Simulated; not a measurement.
# Ho2Ge2Cd2S8, a composed functional: a self-consistent calculation at fixed positions

Program: an electronic-structure code (development build), plane waves with its own PAW datasets. The cell is a known structure type with other elements put in, at an estimated volume. It was generated, and needn't be a real material.

## Input

Lengths are in Å, energies in eV and positions fractional. Keys for the starting density, mixing and convergence are left out.

```yaml
crystal:
  lattice:
    - [-10.26922421, 0.0, 0.0]
    - [0.0, -5.08942936, 3.21648595]
    - [0.0, 5.08942936, 3.21648595]
  atoms:
    - { symbol: Ho, position: [0.0, 0.0, 0.0] }
    - { symbol: Ho, position: [0.5, 0.0, 0.0] }
    - { symbol: Ge, position: [0.75, 0.72854, 0.29418] }
    - { symbol: Ge, position: [0.25, 0.29418, 0.72854] }
    - { symbol: Cd, position: [0.75, 0.38368, 0.72398] }
    - { symbol: Cd, position: [0.25, 0.72398, 0.38368] }
    - { symbol: S, position: [0.92186, 0.52966, 0.07354] }
    - { symbol: S, position: [0.07814, 0.07354, 0.52966] }
    - { symbol: S, position: [0.57814, 0.52966, 0.07354] }
    - { symbol: S, position: [0.42186, 0.07354, 0.52966] }
    - { symbol: S, position: [0.75, 0.09744, 0.28736] }
    - { symbol: S, position: [0.25, 0.28736, 0.09744] }
    - { symbol: S, position: [0.75, 0.80899, 0.68521] }
    - { symbol: S, position: [0.25, 0.68521, 0.80899] }
kpoints:
  mp_grid: { grid: [2, 4, 4], shift: [0.0, 0.5, 0.5] }
magnetization:
  spin_polarized: false
scf:
  occupations: { method: fermi_dirac }
  lower_state_search: "off"
hamiltonian:
  pseudopotentials: { kind: paw }
  xc: { exchange: pbe, correlation: none }
basis:
  ecutwfc: 420
```

## Result

- Free energy: -54386.9398 eV per cell, -3884.7814 eV per atom (its zero depends on the PAW datasets)
- Energy extrapolated to zero smearing: -54386.2198 eV per cell
- Valence electrons: 158
- k-points at the start of the run: 12
- Spin: not polarised

Electrons near each atom are the smooth valence density's integral over a sphere (radii in Å: Ho 1.40, Ge 1.40, Cd 1.40, S 1.32). The spheres may overlap, only waves up to 11 Å⁻¹ are summed, and the values aren't ionic charges.

| Atom | Electrons |
|---|---|
| Ho 1 | 18.81 |
| Ho 2 | 18.81 |
| Ge 3 | 13.43 |
| Ge 4 | 13.43 |
| Cd 5 | 18.73 |
| Cd 6 | 18.73 |
| S 7 | 5.38 |
| S 8 | 5.38 |
| S 9 | 5.38 |
| S 10 | 5.38 |
| S 11 | 5.44 |
| S 12 | 5.44 |
| S 13 | 5.41 |
| S 14 | 5.41 |

Long-wave Fourier components of the smooth valence density, as its integral over the cell times exp(-iG·r), in electrons:

| h k l | d, Å | Re | Im |
|---|---|---|---|
| 0 0 1 | 5.438 | 16.7 | 4.84 |
| 0 1 0 | 5.438 | 16.7 | 4.84 |
| 2 0 0 | 5.135 | -31.1 | 0.00 |
| 0 1 -1 | 5.089 | -12.9 | 0.00 |
| 1 0 1 | 4.806 | -0.50 | 7.97 |
| 1 0 -1 | 4.806 | 0.50 | 7.97 |
| 1 1 0 | 4.806 | 0.50 | -7.97 |
| 1 -1 0 | 4.806 | -0.50 | -7.97 |
| 1 1 -1 | 4.560 | -18.3 | 0.00 |
| 1 -1 1 | 4.560 | 18.3 | 0.00 |
| 2 0 1 | 3.733 | 46.6 | -7.32 |
| 2 0 -1 | 3.733 | 46.6 | 7.32 |
| 2 1 0 | 3.733 | 46.6 | -7.32 |
| 2 -1 0 | 3.733 | 46.6 | 7.32 |

This state isn't known to be the ground state.
